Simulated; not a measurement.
# Sm2Cu6B2, PBE: a self-consistent calculation at fixed positions

Program: an electronic-structure code (development build), plane waves with its own PAW datasets. The cell is a known structure type with other elements put in, at an estimated volume. It was generated, and needn't be a real material.

## Input

Lengths are in Å, energies in eV and positions fractional. Keys for the starting density, mixing and convergence are left out.

```yaml
crystal:
  lattice:
    - [4.15899016, 4.15899016, 0.0]
    - [0.0, 4.15899016, 4.15899016]
    - [4.15899016, 0.0, 4.15899016]
  atoms:
    - { symbol: Sm, position: [0.0, 0.0, 0.0], spin: 5.0 }
    - { symbol: Sm, position: [0.5, 0.5, 0.5], spin: 5.0 }
    - { symbol: Cu, position: [0.0, 0.5, 0.0], spin: 1.0 }
    - { symbol: Cu, position: [0.5, 0.0, 0.5], spin: 1.0 }
    - { symbol: Cu, position: [0.0, 0.0, 0.5], spin: 1.0 }
    - { symbol: Cu, position: [0.5, 0.5, 0.0], spin: 1.0 }
    - { symbol: Cu, position: [0.0, 0.5, 0.5], spin: 1.0 }
    - { symbol: Cu, position: [0.5, 0.0, 0.0], spin: 1.0 }
    - { symbol: B, position: [0.25, 0.25, 0.25] }
    - { symbol: B, position: [0.75, 0.75, 0.75] }
kpoints:
  mp_grid: { grid: [4, 4, 4], shift: [0.0, 0.0, 0.0] }
magnetization:
  spin_polarized: true
scf:
  occupations: { method: fermi_dirac }
hamiltonian:
  pseudopotentials: { kind: paw }
  xc: pbe
basis:
  ecutwfc: 420
```

## Result

- Free energy: -56551.9763 eV per cell, -5655.1976 eV per atom (its zero depends on the PAW datasets)
- Energy extrapolated to zero smearing: -56551.6941 eV per cell
- Valence electrons: 152
- k-points at the start of the run: 36 (the crystal's symmetry wasn't imposed)
- Spin: collinear
- Total spin moment of the cell: about 11.6 μB

Electrons near each atom are the smooth valence density's integral over a sphere (radii in Å: Sm 1.40, Cu 1.40, B 1.15). The spheres may overlap, only waves up to 11 Å⁻¹ are summed, and the values aren't ionic charges. The spin moments are the program's own, from other spheres that don't overlap.

| Atom | Electrons | Spin moment, μB |
|---|---|---|
| Sm 1 | 13.81 | 5.53 |
| Sm 2 | 13.81 | 5.54 |
| Cu 3 | 18.80 | -0.01 |
| Cu 4 | 18.80 | -0.01 |
| Cu 5 | 18.80 | -0.01 |
| Cu 6 | 18.80 | -0.01 |
| Cu 7 | 18.80 | -0.01 |
| Cu 8 | 18.80 | -0.01 |
| B 9 | 2.93 | -0.03 |
| B 10 | 2.93 | -0.03 |

Long-wave Fourier components of the smooth valence density, as its integral over the cell times exp(-iG·r), in electrons:

| h k l | d, Å | Re | Im |
|---|---|---|---|
| 0 1 1 | 4.159 | -14.4 | 0.00 |
| 1 0 1 | 4.159 | -14.4 | 0.00 |
| 1 1 0 | 4.159 | -14.4 | 0.00 |
| 0 1 -1 | 2.941 | -9.01 | 0.00 |
| 1 0 -1 | 2.941 | -9.01 | 0.00 |
| 1 1 2 | 2.941 | -9.01 | 0.00 |
| 1 2 1 | 2.941 | -9.01 | 0.00 |
| 1 -1 0 | 2.941 | -9.01 | 0.00 |
| 2 1 1 | 2.941 | -9.01 | 0.00 |
| 0 0 2 | 2.401 | 89.3 | 0.00 |
| 0 2 0 | 2.401 | 89.3 | 0.00 |
| 2 0 0 | 2.401 | 89.3 | 0.00 |
| 2 2 2 | 2.401 | 89.3 | 0.00 |
| 0 2 2 | 2.079 | 82.1 | 0.00 |

This state isn't known to be the ground state. An open f shell has many self-consistent states, and a run often ends in a higher one.
